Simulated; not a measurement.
# Zn2In4S8Se, PBE: a self-consistent calculation at fixed positions

Program: an electronic-structure code (development build), plane waves with its own PAW datasets. The cell is a crystal's, with a point defect. It was generated, and needn't be a real material.

## Input

Lengths are in Å, energies in eV and positions fractional. Keys for the starting density, mixing and convergence are left out.

```yaml
crystal:
  lattice:
    - [-0.05704, 5.62518, 5.713095]
    - [5.484412, -0.011308, 5.667363]
    - [5.52603, 5.621066, -0.052927]
  atoms:
    - { symbol: Zn, position: [0.109318, 0.159186, 0.133139] }
    - { symbol: Zn, position: [0.85724, 0.883663, 0.877557] }
    - { symbol: In, position: [0.497209, 0.460365, 0.5176] }
    - { symbol: In, position: [0.012306, 0.505574, 0.472344] }
    - { symbol: In, position: [0.525485, 0.48604, 0.996041] }
    - { symbol: In, position: [0.483391, 0.015558, 0.502681] }
    - { symbol: S, position: [0.276862, 0.244819, 0.242221] }
    - { symbol: S, position: [0.312101, 0.662318, 0.790125] }
    - { symbol: S, position: [0.230629, 0.242868, 0.744408] }
    - { symbol: S, position: [0.72318, 0.303729, 0.75029] }
    - { symbol: S, position: [0.726412, 0.285201, 0.25048] }
    - { symbol: S, position: [0.720748, 0.734088, 0.756986] }
    - { symbol: S, position: [0.252859, 0.732092, 0.282117] }
    - { symbol: S, position: [0.762355, 0.733594, 0.259109] }
    - { symbol: Se, position: [0.439887, 0.909206, 0.208102] }
kpoints:
  mp_grid: { grid: [3, 3, 3], shift: [0.5, 0.5, 0.0] }
magnetization:
  spin_polarized: false
scf:
  occupations: { method: fermi_dirac, width: 0.1073 }
  lower_state_search: "off"
hamiltonian:
  pseudopotentials: { kind: paw }
  xc: pbe
total_charge: -1
basis:
  ecutwfc: 420
```

## Result

- Free energy: -41710.2446 eV per cell, -2780.6830 eV per atom (its zero depends on the PAW datasets)
- Energy extrapolated to zero smearing: -41710.1653 eV per cell
- Valence electrons: 141
- k-points at the start of the run: 14
- Spin: not polarised

Electrons near each atom are the smooth valence density's integral over a sphere (radii in Å: Zn 1.40, In 1.40, S 1.32, Se 1.40). The spheres may overlap, only waves up to 11 Å⁻¹ are summed, and the values aren't ionic charges.

| Atom | Electrons |
|---|---|
| Zn 1 | 11.18 |
| Zn 2 | 10.88 |
| In 3 | 11.41 |
| In 4 | 11.41 |
| In 5 | 11.61 |
| In 6 | 11.35 |
| S 7 | 5.42 |
| S 8 | 5.32 |
| S 9 | 5.27 |
| S 10 | 5.36 |
| S 11 | 5.34 |
| S 12 | 5.27 |
| S 13 | 5.39 |
| S 14 | 5.35 |
| Se 15 | 15.33 |

Long-wave Fourier components of the smooth valence density, as its integral over the cell times exp(-iG·r), in electrons:

| h k l | d, Å | Re | Im |
|---|---|---|---|
| 1 0 0 | 6.536 | -25.0 | -3.99 |
| 0 0 1 | 6.529 | -3.08 | -14.6 |
| 0 1 0 | 6.466 | -2.61 | 1.15 |
| 1 1 1 | 6.448 | -4.60 | 4.63 |
| 1 1 0 | 5.716 | -10.4 | -9.75 |
| 1 0 1 | 5.629 | -9.67 | 9.61 |
| 0 1 1 | 5.533 | 8.31 | -8.49 |
| 0 1 -1 | 4.013 | 13.6 | 13.4 |
| 1 0 -1 | 4.011 | 20.3 | -2.45 |
| 2 1 1 | 4.008 | -6.75 | 0.74 |
| 1 -1 0 | 3.951 | 7.77 | 0.63 |
| 1 2 1 | 3.941 | -31.3 | 0.52 |
| 1 1 2 | 3.940 | -17.1 | 17.0 |
| 1 1 -1 | 3.449 | 34.4 | -15.0 |

This state isn't known to be the ground state.
